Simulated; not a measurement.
# CoF3, PBE: a self-consistent calculation at fixed positions

Program: an electronic-structure code (development build), plane waves with its own PAW datasets. The cell is a known structure type with other elements put in, at an estimated volume. It was generated, and needn't be a real material.

## Input

Lengths are in Å, energies in eV and positions fractional. Keys for the starting density, mixing and convergence are left out.

```yaml
crystal:
  lattice:
    - [3.73886577, 0.0, 0.0]
    - [0.0, 3.73886577, 0.0]
    - [0.0, 0.0, 3.73886577]
  atoms:
    - { symbol: Co, position: [0.0, 0.0, 0.0], spin: 4.0 }
    - { symbol: F, position: [0.5, 0.0, 0.0] }
    - { symbol: F, position: [0.0, 0.5, 0.0] }
    - { symbol: F, position: [0.0, 0.0, 0.5] }
kpoints:
  mp_grid: { grid: [5, 5, 5], shift: [0.0, 0.0, 0.0] }
magnetization:
  spin_polarized: true
scf:
  occupations: { method: fermi_dirac, width: 0.0139 }
hamiltonian:
  pseudopotentials: { kind: paw }
  xc: pbe
basis:
  ecutwfc: 420
```

## Result

- Free energy: -7549.7266 eV per cell, -1887.4316 eV per atom (its zero depends on the PAW datasets)
- Energy extrapolated to zero smearing: -7549.7244 eV per cell
- Valence electrons: 38
- k-points at the start of the run: 10
- Spin: collinear
- Total spin moment of the cell: about 3.2 μB

Electrons near each atom are the smooth valence density's integral over a sphere (radii in Å: Co 1.39, F 0.96). The spheres may overlap, only waves up to 11 Å⁻¹ are summed, and the values aren't ionic charges. The spin moments are the program's own, from other spheres that don't overlap.

| Atom | Electrons | Spin moment, μB |
|---|---|---|
| Co 1 | 17.60 | 2.51 |
| F 2 | 6.73 | 0.15 |
| F 3 | 6.73 | 0.15 |
| F 4 | 6.73 | 0.15 |

Long-wave Fourier components of the smooth valence density, as the integral over the cell of the density times exp(-iG·r), in electrons:

| h k l | d, Å | Re | Im |
|---|---|---|---|
| 0 0 1 | 3.739 | 19.4 | 0.00 |
| 0 1 0 | 3.739 | 19.4 | 0.00 |
| 1 0 0 | 3.739 | 19.4 | 0.00 |
| 0 1 1 | 2.644 | 6.41 | 0.00 |
| 0 1 -1 | 2.644 | 6.41 | 0.00 |
| 1 0 1 | 2.644 | 6.41 | 0.00 |
| 1 0 -1 | 2.644 | 6.41 | 0.00 |
| 1 1 0 | 2.644 | 6.41 | 0.00 |
| 1 -1 0 | 2.644 | 6.41 | 0.00 |
| 1 1 1 | 2.159 | -2.77 | 0.00 |
| 1 1 -1 | 2.159 | -2.77 | 0.00 |
| 1 -1 1 | 2.159 | -2.77 | 0.00 |
| 1 -1 -1 | 2.159 | -2.77 | 0.00 |
| 0 0 2 | 1.869 | 20.0 | 0.00 |

This state isn't known to be the ground state.
